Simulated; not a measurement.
# CdGa2Se4, r2SCAN: a self-consistent calculation at fixed positions

Program: an electronic-structure code (development build), plane waves with its own PAW datasets. The cell is a known structure type with other elements put in, at an estimated volume. It was generated, and needn't be a real material.

## Input

Lengths are in Å, energies in eV and positions fractional. Keys for the starting density, mixing and convergence are left out.

```yaml
crystal:
  lattice:
    - [0.0, 5.810958, 0.0]
    - [5.810958, 0.0, 0.0]
    - [2.905479, 2.905479, -5.631661]
  atoms:
    - { symbol: Cd, position: [0.0, 0.0, 0.0] }
    - { symbol: Ga, position: [0.75, 0.25, 0.5] }
    - { symbol: Ga, position: [0.5, 0.5, 0.0] }
    - { symbol: Se, position: [0.395, 0.405, 0.73] }
    - { symbol: Se, position: [0.595, 0.125, 0.27] }
    - { symbol: Se, position: [0.875, 0.865, 0.73] }
    - { symbol: Se, position: [0.135, 0.605, 0.27] }
kpoints:
  mp_grid: { grid: [4, 4, 3], shift: [0.5, 0.5, 0.0] }
magnetization:
  spin_polarized: false
scf:
  occupations: { method: fermi_dirac }
  lower_state_search: "off"
hamiltonian:
  pseudopotentials: { kind: paw }
  xc: r2scan
basis:
  ecutwfc: 500
```

## Result

- Free energy: -37766.4027 eV per cell, -5395.2004 eV per atom (its zero depends on the PAW datasets)
- Energy extrapolated to zero smearing: -37766.4027 eV per cell
- Valence electrons: 110
- k-points at the start of the run: 24
- Spin: not polarised

Electrons near each atom are the smooth valence density's integral over a sphere (radii in Å: Cd 1.40, Ga 1.40, Se 1.40). The spheres may overlap, only waves up to 11 Å⁻¹ are summed, and the values aren't ionic charges.

| Atom | Electrons |
|---|---|
| Cd 1 | 18.68 |
| Ga 2 | 12.00 |
| Ga 3 | 12.01 |
| Se 4 | 15.05 |
| Se 5 | 15.05 |
| Se 6 | 15.05 |
| Se 7 | 15.05 |

Long-wave Fourier components of the smooth valence density, as its integral over the cell times exp(-iG·r), in electrons:

| h k l | d, Å | Re | Im |
|---|---|---|---|
| 0 0 1 | 5.632 | 10.4 | 0.00 |
| 0 1 0 | 5.164 | 2.55 | -9.77 |
| 0 1 1 | 5.164 | 2.55 | 9.77 |
| 1 0 0 | 5.164 | 2.55 | 9.77 |
| 1 0 1 | 5.164 | 2.55 | -9.77 |
| 1 1 1 | 4.109 | 16.1 | 0.00 |
| 1 -1 0 | 4.109 | 16.1 | 0.00 |
| 1 1 0 | 3.319 | 33.2 | 45.6 |
| 1 1 2 | 3.319 | 33.2 | -45.6 |
| 1 -1 1 | 3.319 | 33.2 | 45.6 |
| 1 -1 -1 | 3.319 | 33.2 | -45.6 |
| 0 1 2 | 3.154 | 8.18 | -9.87 |
| 0 1 -1 | 3.154 | 8.18 | 9.87 |
| 1 0 2 | 3.154 | 8.18 | 9.87 |

This state isn't known to be the ground state.
